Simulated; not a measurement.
# F6CrHg, r2SCAN: a self-consistent calculation at fixed positions

Program: an electronic-structure code (development build), plane waves with its own PAW datasets. The cell is strained, with displaced atoms. It was generated, and needn't be a real material.

## Input

Lengths are in Å, energies in eV and positions fractional. Keys for the starting density, mixing and convergence are left out.

```yaml
crystal:
  lattice:
    - [5.071896, 0.097365, 0.055242]
    - [-2.451628, 4.477543, 0.015584]
    - [-0.00499, -2.97122, 4.826814]
  atoms:
    - { symbol: F, position: [0.254262, 0.912244, 0.787073] }
    - { symbol: F, position: [0.849335, 0.050954, 0.733451] }
    - { symbol: F, position: [0.622112, 0.546776, 0.795605] }
    - { symbol: F, position: [0.755395, 0.167629, 0.194777] }
    - { symbol: F, position: [0.105702, 0.814088, 0.192435] }
    - { symbol: F, position: [0.354593, 0.418432, 0.211883] }
    - { symbol: Cr, position: [0.980007, 0.976073, 0.980966] }
    - { symbol: Hg, position: [0.43777, 0.986634, 0.556919] }
kpoints:
  mp_grid: { grid: [4, 5, 4], shift: [0.5, 0.5, 0.0] }
magnetization:
  spin_polarized: false
scf:
  occupations: { method: gaussian, width: 0.0846 }
  lower_state_search: "off"
hamiltonian:
  pseudopotentials: { kind: paw }
  xc: r2scan
basis:
  ecutwfc: 500
```

## Result

- Free energy: -22064.5674 eV per cell, -2758.0709 eV per atom (its zero depends on the PAW datasets)
- Energy extrapolated to zero smearing: -22064.5280 eV per cell
- Valence electrons: 76
- k-points at the start of the run: 40
- Spin: not polarised

Electrons near each atom are the smooth valence density's integral over a sphere (radii in Å: F 0.96, Cr 1.40, Hg 1.40). The spheres may overlap, only waves up to 11 Å⁻¹ are summed, and the values aren't ionic charges.

| Atom | Electrons |
|---|---|
| F 1 | 7.06 |
| F 2 | 6.77 |
| F 3 | 6.73 |
| F 4 | 6.66 |
| F 5 | 6.70 |
| F 6 | 6.68 |
| Cr 7 | 14.51 |
| Hg 8 | 19.25 |

Long-wave Fourier components of the smooth valence density, as its integral over the cell times exp(-iG·r), in electrons:

| h k l | d, Å | Re | Im |
|---|---|---|---|
| 0 0 1 | 4.854 | 4.76 | 7.34 |
| 1 0 0 | 4.328 | -3.21 | -3.89 |
| 0 1 -1 | 4.297 | 2.12 | -10.8 |
| 1 -1 0 | 4.160 | -0.91 | -7.24 |
| 0 1 0 | 3.874 | 30.0 | 3.12 |
| 1 0 -1 | 3.778 | 25.6 | 10.7 |
| 1 -1 1 | 3.751 | 25.7 | 1.96 |
| 1 0 1 | 2.868 | 15.0 | -0.09 |
| 0 1 -2 | 2.811 | 16.1 | 10.5 |
| 1 -1 -1 | 2.780 | 16.0 | -0.63 |
| 1 1 -1 | 2.635 | 4.97 | 9.97 |
| 1 -2 1 | 2.550 | 6.00 | 0.82 |
| 2 -1 0 | 2.534 | -0.21 | 7.31 |
| 0 1 1 | 2.470 | -7.11 | 9.89 |

This state isn't known to be the ground state.
